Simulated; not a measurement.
# Se2Lu2F2, a composed functional: a self-consistent calculation at fixed positions

Program: an electronic-structure code (development build), plane waves with its own PAW datasets. The cell is a known structure type with other elements put in, at an estimated volume, with no exact symmetry. It was generated, and needn't be a real material.

## Input

Lengths are in Å, energies in eV and positions fractional. Keys for the starting density, mixing and convergence are left out.

```yaml
crystal:
  lattice:
    - [4.04695709, -0.01693507, 0.0349927]
    - [-2.03814409, 3.58220166, 0.05309512]
    - [-1.95608809, 1.368077, 8.11696168]
  atoms:
    - { symbol: Se, position: [0.419334, 0.629232, 0.161967] }
    - { symbol: Se, position: [0.568211, 0.406175, 0.803749] }
    - { symbol: Lu, position: [0.458906, 0.418377, 0.505497] }
    - { symbol: F, position: [0.161958, 0.929963, 0.441997] }
    - { symbol: F, position: [0.861366, 0.135181, 0.514424] }
    - { symbol: Lu, position: [0.969481, 0.927351, 0.030876] }
kpoints:
  mp_grid: { grid: [5, 5, 3], shift: [0.0, 0.5, 0.5] }
magnetization:
  spin_polarized: false
scf:
  occupations: { method: fermi_dirac }
  lower_state_search: "off"
hamiltonian:
  pseudopotentials: { kind: paw }
  xc:
    exchange: { pbe: { weight: 1.0, kappa: 1.004, mu: 0.2593 } }
    correlation: pbe
basis:
  ecutwfc: 420
```

## Result

- Free energy: -42203.2700 eV per cell, -7033.8783 eV per atom (its zero depends on the PAW datasets)
- Energy extrapolated to zero smearing: -42203.2700 eV per cell
- Valence electrons: 96
- k-points at the start of the run: 38
- Spin: not polarised

Electrons near each atom are the smooth valence density's integral over a sphere (radii in Å: Se 1.40, Lu 1.40, F 0.96). The spheres may overlap, only waves up to 11 Å⁻¹ are summed, and the values aren't ionic charges.

| Atom | Electrons |
|---|---|
| Se 1 | 15.49 |
| Se 2 | 15.23 |
| Lu 3 | 23.23 |
| F 4 | 6.81 |
| F 5 | 6.77 |
| Lu 6 | 23.04 |

Long-wave Fourier components of the smooth valence density, as its integral over the cell times exp(-iG·r), in electrons:

| h k l | d, Å | Re | Im |
|---|---|---|---|
| 0 0 1 | 8.105 | -0.58 | -4.01 |
| 0 0 2 | 4.053 | 32.8 | -9.28 |
| 0 1 0 | 3.513 | -8.54 | -0.81 |
| 1 -1 -1 | 3.500 | -12.7 | 2.05 |
| 1 0 0 | 3.489 | -14.3 | -2.53 |
| 0 1 1 | 3.465 | 32.8 | 13.9 |
| 1 -1 0 | 3.389 | 44.4 | -8.02 |
| 1 0 -1 | 3.339 | 30.3 | 13.0 |
| 1 0 1 | 3.086 | 8.56 | 0.73 |
| 1 -1 -2 | 3.061 | 7.95 | 1.06 |
| 0 1 -1 | 3.026 | -0.68 | 27.3 |
| 0 1 2 | 2.936 | 27.8 | -3.54 |
| 1 -1 1 | 2.853 | 17.3 | 2.21 |
| 1 0 -2 | 2.798 | 18.5 | -0.30 |

This state isn't known to be the ground state.
